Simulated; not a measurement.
# IrHg3, a composed functional: a self-consistent calculation at fixed positions

Program: an electronic-structure code (development build), plane waves with its own PAW datasets. The cell is a known structure type with other elements put in, at an estimated volume. It was generated, and needn't be a real material.

## Input

Lengths are in Å, energies in eV and positions fractional. Keys for the starting density, mixing and convergence are left out.

```yaml
crystal:
  lattice:
    - [4.57757, 0.0, 0.0]
    - [0.0, 4.57757, 0.0]
    - [0.0, 0.0, 4.57757]
  atoms:
    - { symbol: Ir, position: [0.0, 0.0, 0.0] }
    - { symbol: Hg, position: [0.0, 0.5, 0.5] }
    - { symbol: Hg, position: [0.5, 0.0, 0.5] }
    - { symbol: Hg, position: [0.5, 0.5, 0.0] }
kpoints:
  mp_grid: { grid: [4, 4, 4], shift: [0.5, 0.5, 0.5] }
magnetization:
  spin_polarized: false
scf:
  occupations: { method: fermi_dirac }
  lower_state_search: "off"
hamiltonian:
  pseudopotentials: { kind: paw }
  xc:
    exchange: { pbe: { weight: 1.0, kappa: 0.887, mu: 0.2406 } }
    correlation: { pbe: { weight: 1.0, beta: 0.0831 } }
basis:
  ecutwfc: 420
```

## Result

- Free energy: -53479.8885 eV per cell, -13369.9721 eV per atom (its zero depends on the PAW datasets)
- Energy extrapolated to zero smearing: -53479.8348 eV per cell
- Valence electrons: 77
- k-points at the start of the run: 4
- Spin: not polarised

Electrons near each atom are the smooth valence density's integral over a sphere (radii in Å: Ir 1.40, Hg 1.40). The spheres may overlap, only waves up to 11 Å⁻¹ are summed, and the values aren't ionic charges.

| Atom | Electrons |
|---|---|
| Ir 1 | 15.44 |
| Hg 2 | 18.42 |
| Hg 3 | 18.42 |
| Hg 4 | 18.42 |

Long-wave Fourier components of the smooth valence density, as its integral over the cell times exp(-iG·r), in electrons:

| h k l | d, Å | Re | Im |
|---|---|---|---|
| 0 0 1 | 4.578 | -2.67 | 0.00 |
| 0 1 0 | 4.578 | -2.67 | 0.00 |
| 1 0 0 | 4.578 | -2.67 | 0.00 |
| 0 1 1 | 3.237 | -2.63 | 0.00 |
| 0 1 -1 | 3.237 | -2.63 | 0.00 |
| 1 0 1 | 3.237 | -2.63 | 0.00 |
| 1 0 -1 | 3.237 | -2.63 | 0.00 |
| 1 1 0 | 3.237 | -2.63 | 0.00 |
| 1 -1 0 | 3.237 | -2.63 | 0.00 |
| 1 1 1 | 2.643 | 41.9 | 0.00 |
| 1 1 -1 | 2.643 | 41.9 | 0.00 |
| 1 -1 1 | 2.643 | 41.9 | 0.00 |
| 1 -1 -1 | 2.643 | 41.9 | 0.00 |
| 0 0 2 | 2.289 | 35.4 | 0.00 |

This state isn't known to be the ground state.
